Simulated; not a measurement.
# Cl4Nb2S4, PBE +U: a self-consistent calculation at fixed positions

Program: an electronic-structure code (development build), plane waves with its own PAW datasets. The cell is strained, with displaced atoms. It was generated, and needn't be a real material.

## Input

Lengths are in Å, energies in eV and positions fractional. Keys for the starting density, mixing and convergence are left out.

```yaml
crystal:
  lattice:
    - [6.318555, 0.162919, -0.021153]
    - [3.015368, -5.509369, 0.045094]
    - [2.441681, 0.125116, -6.214877]
  atoms:
    - { symbol: Cl, position: [0.426375, 0.573899, 0.238613] }
    - { symbol: Cl, position: [0.992455, 0.574221, 0.767537] }
    - { symbol: Cl, position: [0.569207, 0.422812, 0.764642] }
    - { symbol: Cl, position: [0.001853, 0.407379, 0.233766] }
    - { symbol: Nb, position: [0.128098, 0.732927, 0.005559] }
    - { symbol: Nb, position: [0.874655, 0.258489, 0.99634] }
    - { symbol: S, position: [0.849295, 0.010047, 0.326021] }
    - { symbol: S, position: [0.142383, 0.991404, 0.678998] }
    - { symbol: S, position: [0.650234, 0.983173, 0.139373] }
    - { symbol: S, position: [0.344838, 0.997521, 0.844236] }
kpoints:
  mp_grid: { grid: [4, 3, 3], shift: [0.5, 0.0, 0.0] }
magnetization:
  spin_polarized: false
scf:
  occupations: { method: methfessel_paxton, width: 0.0405 }
  lower_state_search: "off"
hamiltonian:
  pseudopotentials: { kind: paw }
  xc: pbe
  hubbard:
    projectors: all-electron-ortho-atomic
    sites: [{ species: Nb, l: d, u_eff: 2.69 }]
basis:
  ecutwfc: 420
```

## Result

- Free energy: -17034.6253 eV per cell, -1703.4625 eV per atom (its zero depends on the PAW datasets)
- Energy extrapolated to zero smearing: -17034.6253 eV per cell
- Valence electrons: 78
- k-points at the start of the run: 18
- Spin: not polarised

Electrons near each atom are the smooth valence density's integral over a sphere (radii in Å: Cl 1.28, Nb 1.40, S 1.32). The spheres may overlap, only waves up to 11 Å⁻¹ are summed, and the values aren't ionic charges.

| Atom | Electrons |
|---|---|
| Cl 1 | 6.23 |
| Cl 2 | 6.27 |
| Cl 3 | 6.23 |
| Cl 4 | 6.28 |
| Nb 5 | 11.31 |
| Nb 6 | 11.35 |
| S 7 | 5.40 |
| S 8 | 5.58 |
| S 9 | 5.35 |
| S 10 | 5.56 |

Eigenvalues of the Hubbard occupation matrices (for one spin):

- Nb 5 4d: 0.27 0.31 0.35 0.42 0.59
- Nb 6 4d: 0.27 0.32 0.35 0.42 0.57

Long-wave Fourier components of the smooth valence density, as the integral over the cell of the density times exp(-iG·r), in electrons:

| h k l | d, Å | Re | Im |
|---|---|---|---|
| 0 0 1 | 6.206 | 25.3 | 0.22 |
| 0 1 0 | 5.584 | -3.20 | -0.21 |
| 1 0 0 | 5.285 | 15.5 | 0.00 |
| 1 1 0 | 5.111 | 14.9 | -0.51 |
| 1 0 1 | 4.939 | 15.4 | 0.03 |
| 1 1 1 | 4.734 | 13.3 | 0.05 |
| 0 1 -1 | 4.193 | -1.61 | 0.07 |
| 0 1 1 | 4.111 | -1.62 | 0.27 |
| 1 0 -1 | 3.481 | 2.88 | 0.02 |
| 1 1 -1 | 3.453 | 1.54 | 0.12 |
| 1 -1 0 | 3.203 | -12.4 | 0.86 |
| 1 0 2 | 3.192 | 8.04 | 0.36 |
| 1 -1 1 | 3.139 | 3.45 | 0.33 |
| 2 1 1 | 3.136 | 6.73 | -1.00 |

This state isn't known to be the ground state.
